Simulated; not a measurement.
# VO2Ca2Br2, r2SCAN: a self-consistent calculation at fixed positions

Program: an electronic-structure code (development build), plane waves with its own PAW datasets. The cell is a known structure type with other elements put in, at an estimated volume. It was generated, and needn't be a real material.

## Input

Lengths are in Å, energies in eV and positions fractional. Keys for the starting density, mixing and convergence are left out.

```yaml
crystal:
  lattice:
    - [0.0, 3.91570818, 0.0]
    - [3.91570818, 0.0, 0.0]
    - [1.9578546, 1.9578546, -8.722682]
  atoms:
    - { symbol: V, position: [0.0, 0.0, 0.0] }
    - { symbol: O, position: [0.5, 0.0, 0.0] }
    - { symbol: O, position: [0.0, 0.5, 0.0] }
    - { symbol: Ca, position: [0.4097, 0.4097, 0.1806] }
    - { symbol: Ca, position: [0.5903, 0.5903, 0.8194] }
    - { symbol: Br, position: [0.1707, 0.1707, 0.6586] }
    - { symbol: Br, position: [0.8293, 0.8293, 0.3414] }
kpoints:
  mp_grid: { grid: [5, 5, 2], shift: [0.0, 0.0, 0.5] }
magnetization:
  spin_polarized: true
scf:
  occupations: { method: fermi_dirac }
hamiltonian:
  pseudopotentials: { kind: paw }
  xc: r2scan
basis:
  ecutwfc: 500
```

## Result

- Free energy: -13294.9780 eV per cell, -1899.2826 eV per atom (its zero depends on the PAW datasets)
- Energy extrapolated to zero smearing: -13294.9492 eV per cell
- Valence electrons: 59
- k-points at the start of the run: 15
- Spin: collinear
- Total spin moment of the cell: about 3.0 μB

Electrons near each atom are the smooth valence density's integral over a sphere (radii in Å: V 1.40, O 0.95, Ca 1.40, Br 1.40). The spheres may overlap, only waves up to 11 Å⁻¹ are summed, and the values aren't ionic charges. The spin moments are the program's own, from other spheres that don't overlap.

| Atom | Electrons | Spin moment, μB |
|---|---|---|
| V 1 | 12.90 | 1.89 |
| O 2 | 5.79 | -0.02 |
| O 3 | 5.79 | -0.02 |
| Ca 4 | 8.43 | 0.03 |
| Ca 5 | 8.43 | 0.03 |
| Br 6 | 6.14 | 0.06 |
| Br 7 | 6.14 | 0.06 |

Long-wave Fourier components of the smooth valence density, as its integral over the cell times exp(-iG·r), in electrons:

| h k l | d, Å | Re | Im |
|---|---|---|---|
| 0 0 1 | 8.723 | 24.6 | 0.00 |
| 0 0 2 | 4.361 | 8.01 | 0.00 |
| 0 1 0 | 3.821 | 2.44 | 0.00 |
| 0 1 1 | 3.821 | 2.44 | 0.00 |
| 1 0 0 | 3.821 | 2.44 | 0.00 |
| 1 0 1 | 3.821 | 2.44 | 0.00 |
| 0 1 -1 | 3.248 | 3.67 | 0.00 |
| 1 0 -1 | 3.248 | 3.67 | 0.00 |
| 0 1 2 | 3.248 | 3.67 | 0.00 |
| 1 0 2 | 3.248 | 3.67 | 0.00 |
| 0 0 3 | 2.908 | 11.8 | 0.00 |
| 1 -1 0 | 2.769 | 14.6 | 0.00 |
| 1 1 1 | 2.769 | 14.6 | 0.00 |
| 1 1 0 | 2.639 | 1.26 | 0.00 |

This state isn't known to be the ground state.
